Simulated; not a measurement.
# O6Ba2MoCo, PBE: a self-consistent calculation at fixed positions

Program: an electronic-structure code (development build), plane waves with its own PAW datasets. The cell is disordered. It was generated, and needn't be a real material.

## Input

Lengths are in Å, energies in eV and positions fractional. Keys for the starting density, mixing and convergence are left out.

```yaml
crystal:
  lattice:
    - [4.727366, 1.30155, 0.240618]
    - [0.631609, 6.022687, 0.107429]
    - [0.175754, 0.344222, 4.814197]
  atoms:
    - { symbol: O, position: [0.920225, 0.108124, 0.054513] }
    - { symbol: O, position: [0.163759, 0.596712, 0.288805] }
    - { symbol: O, position: [0.801178, 0.521417, 0.381276] }
    - { symbol: O, position: [0.159945, 0.175007, 0.494512] }
    - { symbol: O, position: [0.496594, 0.548196, 0.14603] }
    - { symbol: O, position: [0.89165, 0.840982, 0.163358] }
    - { symbol: Ba, position: [0.658223, 0.158158, 0.588942] }
    - { symbol: Ba, position: [0.978282, 0.495803, 0.865158] }
    - { symbol: Mo, position: [0.397945, 0.99101, 0.132241] }
    - { symbol: Co, position: [0.242224, 0.850568, 0.720076] }
kpoints:
  mp_grid: { grid: [4, 3, 4], shift: [0.5, 0.5, 0.5] }
magnetization:
  spin_polarized: false
scf:
  occupations: { method: fermi_dirac }
  lower_state_search: "off"
hamiltonian:
  pseudopotentials: { kind: paw }
  xc: pbe
basis:
  ecutwfc: 420
```

## Result

- Free energy: -25370.9906 eV per cell, -2537.0991 eV per atom (its zero depends on the PAW datasets)
- Energy extrapolated to zero smearing: -25370.8243 eV per cell
- Valence electrons: 87
- k-points at the start of the run: 24
- Spin: not polarised

Electrons near each atom are the smooth valence density's integral over a sphere (radii in Å: O 0.95, Ba 1.40, Mo 1.40, Co 1.39). The spheres may overlap, only waves up to 11 Å⁻¹ are summed, and the values aren't ionic charges.

| Atom | Electrons |
|---|---|
| O 1 | 5.56 |
| O 2 | 5.47 |
| O 3 | 5.47 |
| O 4 | 5.62 |
| O 5 | 5.45 |
| O 6 | 5.53 |
| Ba 7 | 7.57 |
| Ba 8 | 7.59 |
| Mo 9 | 12.48 |
| Co 10 | 16.43 |

Long-wave Fourier components of the smooth valence density, as its integral over the cell times exp(-iG·r), in electrons:

| h k l | d, Å | Re | Im |
|---|---|---|---|
| 0 1 0 | 5.629 | 11.9 | 8.58 |
| 0 0 1 | 4.796 | 3.66 | -4.69 |
| 1 0 0 | 4.558 | 5.70 | -13.3 |
| 1 1 0 | 4.397 | 5.68 | -11.8 |
| 0 1 1 | 3.762 | 1.98 | 11.3 |
| 0 1 -1 | 3.548 | 5.62 | -1.73 |
| 1 1 1 | 3.450 | 5.62 | 10.9 |
| 1 0 1 | 3.434 | 7.99 | 5.06 |
| 1 0 -1 | 3.187 | -10.8 | -1.26 |
| 1 1 -1 | 3.066 | -5.23 | -8.32 |
| 1 -1 0 | 3.048 | -13.8 | -10.7 |
| 1 2 0 | 2.906 | 3.54 | 1.75 |
| 0 2 0 | 2.814 | 10.8 | -1.34 |
| 1 2 1 | 2.614 | -10.6 | 16.8 |

This state isn't known to be the ground state.
